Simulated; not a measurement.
# CuO2Ca2Br2, r2SCAN +U: a self-consistent calculation at fixed positions

Program: an electronic-structure code (development build), plane waves with its own PAW datasets. The cell matches entry 2002175 of the Crystallography Open Database, at 0.967 times its volume per atom.

## Input

Lengths are in Å, energies in eV and positions fractional. Keys for the starting density, mixing and convergence are left out.

```yaml
crystal:
  lattice:
    - [-1.91614904, 1.91614904, 8.53687664]
    - [1.91614904, -1.91614904, 8.53687664]
    - [1.91614904, 1.91614904, -8.53687664]
  atoms:
    - { symbol: Cu, position: [0.0, 0.0, 0.0] }
    - { symbol: O, position: [0.5, 0.0, 0.5] }
    - { symbol: O, position: [0.0, 0.5, 0.5] }
    - { symbol: Ca, position: [0.4097, 0.4097, 0.0] }
    - { symbol: Ca, position: [0.5903, 0.5903, 0.0] }
    - { symbol: Br, position: [0.1707, 0.1707, 0.0] }
    - { symbol: Br, position: [0.8293, 0.8293, 0.0] }
kpoints:
  mp_grid: { grid: [5, 5, 7], shift: [0.0, 0.0, 0.5] }
magnetization:
  spin_polarized: true
scf:
  occupations: { method: gaussian, width: 0.0101 }
hamiltonian:
  pseudopotentials: { kind: paw }
  xc: r2scan
  hubbard:
    projectors: all-electron-ortho-atomic
    sites: [{ species: Cu, l: d, u: 5.67, j: 0.57 }]
basis:
  ecutwfc: 500
```

## Result

- Free energy: -17006.3382 eV per cell, -2429.4769 eV per atom (its zero depends on the PAW datasets)
- Energy extrapolated to zero smearing: -17006.3382 eV per cell
- Valence electrons: 65
- k-points at the start of the run: 54
- Spin: collinear
- Total spin moment of the cell: about 0.9 μB

Electrons near each atom are the smooth valence density's integral over a sphere (radii in Å: Cu 1.40, O 0.95, Ca 1.40, Br 1.40). The spheres may overlap, only waves up to 11 Å⁻¹ are summed, and the values aren't ionic charges. The spin moments are the program's own, from other spheres that don't overlap.

| Atom | Electrons | Spin moment, μB |
|---|---|---|
| Cu 1 | 19.32 | 0.69 |
| O 2 | 5.77 | 0.12 |
| O 3 | 5.77 | 0.12 |
| Ca 4 | 8.49 | 0.00 |
| Ca 5 | 8.49 | 0.00 |
| Br 6 | 6.18 | 0.00 |
| Br 7 | 6.18 | 0.00 |

Eigenvalues of the Hubbard occupation matrices (spin up; spin down):

- Cu 1 3d: 0.98 0.99 1.00 1.00 1.00; 0.35 0.98 1.00 1.00 1.00

Long-wave Fourier components of the smooth valence density, as its integral over the cell times exp(-iG·r), in electrons:

| h k l | d, Å | Re | Im |
|---|---|---|---|
| 1 1 -1 | 8.537 | 30.7 | 0.00 |
| 2 2 -2 | 4.268 | 14.2 | 0.00 |
| 0 1 0 | 3.739 | 8.46 | 0.00 |
| 0 1 -1 | 3.739 | 8.46 | 0.00 |
| 1 0 0 | 3.739 | 8.46 | 0.00 |
| 1 0 -1 | 3.739 | 8.46 | 0.00 |
| 1 2 -2 | 3.179 | 9.81 | 0.00 |
| 1 2 -1 | 3.179 | 9.81 | 0.00 |
| 2 1 -1 | 3.179 | 9.81 | 0.00 |
| 2 1 -2 | 3.179 | 9.81 | 0.00 |
| 3 3 -3 | 2.846 | 17.5 | 0.00 |
| 0 0 1 | 2.710 | 20.2 | 0.00 |
| 1 -1 0 | 2.710 | 20.2 | 0.00 |
| 0 2 -1 | 2.583 | 7.24 | 0.00 |

This state isn't known to be the ground state.
